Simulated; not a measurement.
# LuB2Co3, HSE06: a self-consistent calculation at fixed positions

Program: an electronic-structure code (development build), plane waves with its own PAW datasets. The cell is strained, with displaced atoms. It was generated, and needn't be a real material.

## Input

Lengths are in Å, energies in eV and positions fractional. Keys for the starting density, mixing and convergence are left out.

```yaml
crystal:
  lattice:
    - [5.108982, -0.005291, -0.015253]
    - [-2.559073, 4.433521, -0.003136]
    - [-0.009335, -0.007606, 3.130104]
  atoms:
    - { symbol: Lu, position: [0.964579, 0.945355, 0.971851] }
    - { symbol: B, position: [0.338857, 0.649426, 0.88834] }
    - { symbol: B, position: [0.720903, 0.383202, 0.99308] }
    - { symbol: Co, position: [0.519123, 0.99045, 0.501263] }
    - { symbol: Co, position: [0.492236, 0.476844, 0.508951] }
    - { symbol: Co, position: [0.045994, 0.555566, 0.402322] }
kpoints:
  mp_grid: { grid: [2, 2, 4], shift: [0, 0, 0] }
magnetization:
  spin_polarized: false
scf:
  occupations: { method: methfessel_paxton, width: 0.1443 }
hamiltonian:
  pseudopotentials: { kind: paw }
  xc: hse06
basis:
  ecutwfc: 420
```

## Result

The hybrid ran on the mesh above. Its free energy and density were then corrected to a 4×4×6 mesh, by adding the change that a PBE run showed between the two meshes.

- Free energy: -30415.9139 eV per cell, -5069.3190 eV per atom (its zero depends on the PAW datasets)
- Valence electrons: 82
- k-points at the start of the run: 12
- Spin: not polarised

Electrons near each atom are the smooth valence density's integral over a sphere (radii in Å: Lu 1.40, B 1.15, Co 1.39). The spheres may overlap, only waves up to 11 Å⁻¹ are summed, and the values aren't ionic charges.

| Atom | Electrons |
|---|---|
| Lu 1 | 23.00 |
| B 2 | 3.12 |
| B 3 | 2.87 |
| Co 4 | 17.05 |
| Co 5 | 17.31 |
| Co 6 | 17.47 |

Long-wave Fourier components of the smooth valence density, as its integral over the cell times exp(-iG·r), in electrons:

| h k l | d, Å | Re | Im |
|---|---|---|---|
| 0 1 0 | 4.431 | 2.81 | 11.1 |
| 1 -1 0 | 4.430 | 4.02 | -2.00 |
| 1 0 0 | 4.422 | 3.35 | 1.67 |
| 0 0 1 | 3.130 | -16.5 | -2.45 |
| 1 0 -1 | 2.564 | 30.2 | 10.5 |
| 0 1 -1 | 2.562 | 21.0 | -5.07 |
| 1 -1 -1 | 2.560 | 24.3 | -12.1 |
| 1 -2 0 | 2.559 | 3.87 | 3.21 |
| 1 1 0 | 2.555 | 5.28 | 17.5 |
| 2 -1 0 | 2.554 | 5.39 | 0.82 |
| 1 -1 1 | 2.553 | 22.9 | 7.29 |
| 0 1 1 | 2.551 | 22.8 | 10.6 |
| 1 0 1 | 2.546 | 26.2 | 0.63 |
| 0 2 0 | 2.215 | 38.7 | 6.28 |

This state isn't known to be the ground state.
